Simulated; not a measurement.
# Nd2Sb4Cu2P4Pd4Sr2, PBE: a self-consistent calculation at fixed positions

Program: an electronic-structure code (development build), plane waves with its own PAW datasets. The cell is a stack of two films. It was generated, and needn't be a real material.

## Input

Lengths are in Å, energies in eV and positions fractional. Keys for the starting density, mixing and convergence are left out.

```yaml
crystal:
  lattice:
    - [4.32399, 0.024034, 0.001564]
    - [-0.024034, -4.296916, 0.020178]
    - [0.007628, -0.098395, 21.047807]
  atoms:
    - { symbol: Nd, position: [0.883648, 0.461023, 0.066237] }
    - { symbol: Nd, position: [0.390234, 0.957695, 0.30489] }
    - { symbol: Sb, position: [0.893814, 0.423173, 0.257572] }
    - { symbol: Sb, position: [0.427387, 0.986314, 0.106816] }
    - { symbol: Sb, position: [0.910044, 0.930585, 0.18331] }
    - { symbol: Sb, position: [0.427545, 0.463584, 0.185961] }
    - { symbol: Cu, position: [0.939401, 0.957817, 0.423587] }
    - { symbol: Cu, position: [0.399152, 0.448876, 0.425079] }
    - { symbol: P, position: [0.585601, 0.888734, 0.713634] }
    - { symbol: P, position: [0.098801, 0.390665, 0.936789] }
    - { symbol: P, position: [0.591893, 0.894635, 0.606484] }
    - { symbol: P, position: [0.095594, 0.36867, 0.830028] }
    - { symbol: Pd, position: [0.087354, 0.892946, 0.545516] }
    - { symbol: Pd, position: [0.606615, 0.37294, 0.777601] }
    - { symbol: Pd, position: [0.622632, 0.366812, 0.541041] }
    - { symbol: Pd, position: [0.064788, 0.829213, 0.774411] }
    - { symbol: Sr, position: [0.07929, 0.318287, 0.658041] }
    - { symbol: Sr, position: [0.575789, 0.87762, 0.891711] }
kpoints:
  mp_grid: { grid: [4, 4, 1], shift: [0.5, 0.5, 0.5] }
magnetization:
  spin_polarized: false
scf:
  occupations: { method: fermi_dirac }
  lower_state_search: "off"
hamiltonian:
  pseudopotentials: { kind: paw }
  xc: pbe
basis:
  ecutwfc: 420
```

## Result

- Free energy: -91850.2778 eV per cell, -5102.7932 eV per atom (its zero depends on the PAW datasets)
- Energy extrapolated to zero smearing: -91849.6123 eV per cell
- Valence electrons: 238
- k-points at the start of the run: 8
- Spin: not polarised

Electrons near each atom are the smooth valence density's integral over a sphere (radii in Å: Nd 1.40, Sb 1.40, Cu 1.40, P 1.39, Pd 1.40, Sr 1.40). The spheres may overlap, only waves up to 11 Å⁻¹ are summed, and the values aren't ionic charges.

| Atom | Electrons |
|---|---|
| Nd 1 | 11.65 |
| Nd 2 | 11.60 |
| Sb 3 | 13.55 |
| Sb 4 | 13.53 |
| Sb 5 | 13.60 |
| Sb 6 | 13.61 |
| Cu 7 | 18.09 |
| Cu 8 | 18.09 |
| P 9 | 4.75 |
| P 10 | 4.50 |
| P 11 | 4.72 |
| P 12 | 4.91 |
| Pd 13 | 17.20 |
| Pd 14 | 17.48 |
| Pd 15 | 17.17 |
| Pd 16 | 17.50 |
| Sr 17 | 8.12 |
| Sr 18 | 8.06 |

Long-wave Fourier components of the smooth valence density, as its integral over the cell times exp(-iG·r), in electrons:

| h k l | d, Å | Re | Im |
|---|---|---|---|
| 0 0 1 | 21.047 | -27.3 | -13.8 |
| 0 0 2 | 10.524 | -17.2 | -10.0 |
| 0 0 3 | 7.016 | -52.1 | -22.8 |
| 0 0 4 | 5.262 | 13.6 | -7.54 |
| 1 0 0 | 4.324 | 3.70 | 5.04 |
| 0 1 0 | 4.297 | 1.35 | -4.06 |
| 1 0 1 | 4.236 | -7.76 | 9.17 |
| 1 0 -1 | 4.235 | -1.72 | 1.31 |
| 0 1 1 | 4.218 | -6.81 | 1.78 |
| 0 0 5 | 4.209 | 24.0 | 13.1 |
| 0 1 -1 | 4.202 | -2.77 | 5.69 |
| 1 0 2 | 4.000 | 3.75 | -3.90 |
| 1 0 -2 | 3.998 | -6.41 | -0.87 |
| 0 1 2 | 3.991 | 0.31 | -3.60 |

This state isn't known to be the ground state.
